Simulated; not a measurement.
# Fe3Nb4O16, RPBE +U: a self-consistent calculation at fixed positions

Program: an electronic-structure code (development build), plane waves with its own PAW datasets. The cell is a crystal's, with a point defect. It was generated, and needn't be a real material.

## Input

Lengths are in Å, energies in eV and positions fractional. Keys for the starting density, mixing and convergence are left out.

```yaml
crystal:
  lattice:
    - [4.957332, 0.058416, -0.036948]
    - [0.026466, 5.623249, 4.608254]
    - [-0.10476, -5.685616, 4.68353]
  atoms:
    - { symbol: Fe, position: [0.249051, 0.575411, 0.91038], spin: 4.0 }
    - { symbol: Fe, position: [0.759148, 0.413223, 0.083768], spin: 4.0 }
    - { symbol: Fe, position: [0.761268, 0.924786, 0.585074], spin: 4.0 }
    - { symbol: Nb, position: [0.256938, 0.585433, 0.417053], spin: 1.0 }
    - { symbol: Nb, position: [0.232498, 0.082582, 0.883038], spin: 1.0 }
    - { symbol: Nb, position: [0.737491, 0.903816, 0.082247], spin: 1.0 }
    - { symbol: Nb, position: [0.759724, 0.416154, 0.59804], spin: 1.0 }
    - { symbol: O, position: [0.913187, 0.443291, 0.311587] }
    - { symbol: O, position: [0.906652, 0.936819, 0.834784] }
    - { symbol: O, position: [0.571876, 0.179366, 0.036762] }
    - { symbol: O, position: [0.579081, 0.683925, 0.558974] }
    - { symbol: O, position: [0.081777, 0.053474, 0.181087] }
    - { symbol: O, position: [0.069965, 0.55637, 0.678869] }
    - { symbol: O, position: [0.428692, 0.322709, 0.449252] }
    - { symbol: O, position: [0.422659, 0.829083, 0.932448] }
    - { symbol: O, position: [0.411892, 0.561848, 0.182622] }
    - { symbol: O, position: [0.422098, 0.076964, 0.671358] }
    - { symbol: O, position: [0.082533, 0.823646, 0.436228] }
    - { symbol: O, position: [0.0955, 0.330038, 0.94723] }
    - { symbol: O, position: [0.585777, 0.950496, 0.337209] }
    - { symbol: O, position: [0.574941, 0.439382, 0.821226] }
    - { symbol: O, position: [0.933629, 0.66533, 0.05855] }
    - { symbol: O, position: [0.904599, 0.171595, 0.56357] }
kpoints:
  mp_grid: { grid: [4, 3, 3], shift: [0.5, 0.0, 0.5] }
magnetization:
  spin_polarized: true
scf:
  occupations: { method: fermi_dirac, width: 0.0146 }
hamiltonian:
  pseudopotentials: { kind: paw }
  xc: rpbe
  hubbard:
    projectors: all-electron-ortho-atomic
    sites: [{ species: Fe, l: d, u_eff: 1.89 }]
basis:
  ecutwfc: 420
```

## Result

- Free energy: -40798.0445 eV per cell, -1773.8280 eV per atom (its zero depends on the PAW datasets)
- Energy extrapolated to zero smearing: -40798.0419 eV per cell
- Valence electrons: 196
- k-points at the start of the run: 18
- Spin: collinear
- Total spin moment of the cell: about 12.0 μB

Electrons near each atom are the smooth valence density's integral over a sphere (radii in Å: Fe 1.40, Nb 1.40, O 0.95). The spheres may overlap, only waves up to 11 Å⁻¹ are summed, and the values aren't ionic charges. The spin moments are the program's own, from other spheres that don't overlap.

| Atom | Electrons | Spin moment, μB |
|---|---|---|
| Fe 1 | 15.96 | 3.65 |
| Fe 2 | 16.05 | 3.42 |
| Fe 3 | 15.88 | 3.31 |
| Nb 4 | 12.00 | 0.05 |
| Nb 5 | 12.12 | 0.05 |
| Nb 6 | 11.80 | 0.08 |
| Nb 7 | 12.20 | 0.05 |
| O 8 | 5.74 | 0.13 |
| O 9 | 5.82 | 0.06 |
| O 10 | 5.71 | 0.10 |
| O 11 | 5.76 | 0.05 |
| O 12 | 5.45 | -0.53 |
| O 13 | 5.85 | 0.10 |
| O 14 | 5.59 | -0.13 |
| O 15 | 5.79 | 0.05 |
| O 16 | 5.73 | 0.08 |
| O 17 | 5.67 | 0.00 |
| O 18 | 5.62 | -0.02 |
| O 19 | 5.78 | 0.12 |
| O 20 | 5.53 | -0.26 |
| O 21 | 5.77 | 0.08 |
| O 22 | 5.73 | 0.06 |
| O 23 | 5.66 | -0.01 |

Long-wave Fourier components of the smooth valence density, as its integral over the cell times exp(-iG·r), in electrons:

| h k l | d, Å | Re | Im |
|---|---|---|---|
| 0 0 1 | 7.224 | 11.6 | 11.5 |
| 0 1 0 | 7.132 | -13.1 | 5.94 |
| 0 1 -1 | 5.653 | -6.58 | -12.6 |
| 1 0 0 | 4.956 | 1.39 | 13.7 |
| 0 1 1 | 4.645 | -3.00 | 1.46 |
| 1 0 -1 | 4.139 | -5.09 | -10.0 |
| 1 1 0 | 4.075 | 5.61 | 12.9 |
| 1 -1 0 | 4.065 | -7.01 | 11.5 |
| 1 0 1 | 4.036 | 7.72 | -10.8 |
| 1 1 -1 | 3.770 | 1.96 | -6.06 |
| 1 -1 1 | 3.684 | -3.90 | -3.75 |
| 0 0 2 | 3.612 | 34.6 | -8.25 |
| 0 2 0 | 3.566 | 39.6 | 10.6 |
| 0 1 -2 | 3.508 | 2.05 | 9.70 |

This state isn't known to be the ground state.
